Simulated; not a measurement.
# Sc2Ge2Au2, PBE: a self-consistent calculation at fixed positions

Program: an electronic-structure code (development build), plane waves with its own PAW datasets. The cell is strained, with displaced atoms. It was generated, and needn't be a real material.

## Input

Lengths are in Å, energies in eV and positions fractional. Keys for the starting density, mixing and convergence are left out.

```yaml
crystal:
  lattice:
    - [2.042921, 3.640266, 0.079822]
    - [-2.201366, 3.731744, -0.007176]
    - [0.138242, 0.066647, 6.775953]
  atoms:
    - { symbol: Sc, position: [0.9937, 0.977029, 0.987898] }
    - { symbol: Sc, position: [0.001892, 0.008639, 0.496736] }
    - { symbol: Ge, position: [0.298192, 0.353887, 0.294031] }
    - { symbol: Ge, position: [0.704603, 0.648497, 0.795573] }
    - { symbol: Au, position: [0.338034, 0.336139, 0.701232] }
    - { symbol: Au, position: [0.664116, 0.653218, 0.19876] }
kpoints:
  mp_grid: { grid: [5, 5, 3], shift: [0.0, 0.5, 0.5] }
magnetization:
  spin_polarized: false
scf:
  occupations: { method: fermi_dirac, width: 0.0348 }
  lower_state_search: "off"
hamiltonian:
  pseudopotentials: { kind: paw }
  xc: pbe
basis:
  ecutwfc: 420
```

## Result

- Free energy: -39163.9554 eV per cell, -6527.3259 eV per atom (its zero depends on the PAW datasets)
- Energy extrapolated to zero smearing: -39163.9527 eV per cell
- Valence electrons: 88
- k-points at the start of the run: 38
- Spin: not polarised

Electrons near each atom are the smooth valence density's integral over a sphere (radii in Å: Sc 1.40, Ge 1.40, Au 1.40). The spheres may overlap, only waves up to 11 Å⁻¹ are summed, and the values aren't ionic charges.

| Atom | Electrons |
|---|---|
| Sc 1 | 9.64 |
| Sc 2 | 9.63 |
| Ge 3 | 13.31 |
| Ge 4 | 13.37 |
| Au 5 | 18.20 |
| Au 6 | 18.17 |

Long-wave Fourier components of the smooth valence density, as the integral over the cell of the density times exp(-iG·r), in electrons:

| h k l | d, Å | Re | Im |
|---|---|---|---|
| 0 0 1 | 6.771 | 0.35 | 0.57 |
| 0 1 0 | 3.745 | -13.2 | 0.28 |
| 1 1 0 | 3.683 | -9.97 | 0.75 |
| 1 0 0 | 3.606 | -5.64 | 0.35 |
| 0 0 2 | 3.385 | -24.5 | -2.73 |
| 0 1 -1 | 3.314 | -4.89 | 11.4 |
| 1 1 1 | 3.264 | -6.02 | -10.3 |
| 1 0 1 | 3.245 | 1.62 | 12.7 |
| 0 1 1 | 3.242 | 3.90 | 13.5 |
| 1 1 -1 | 3.207 | 5.58 | -9.27 |
| 1 0 -1 | 3.124 | -1.49 | 11.7 |
| 0 1 -2 | 2.545 | 28.5 | -0.79 |
| 1 0 2 | 2.526 | 23.2 | 4.58 |
| 1 1 2 | 2.519 | 25.5 | 0.89 |

This state isn't known to be the ground state.
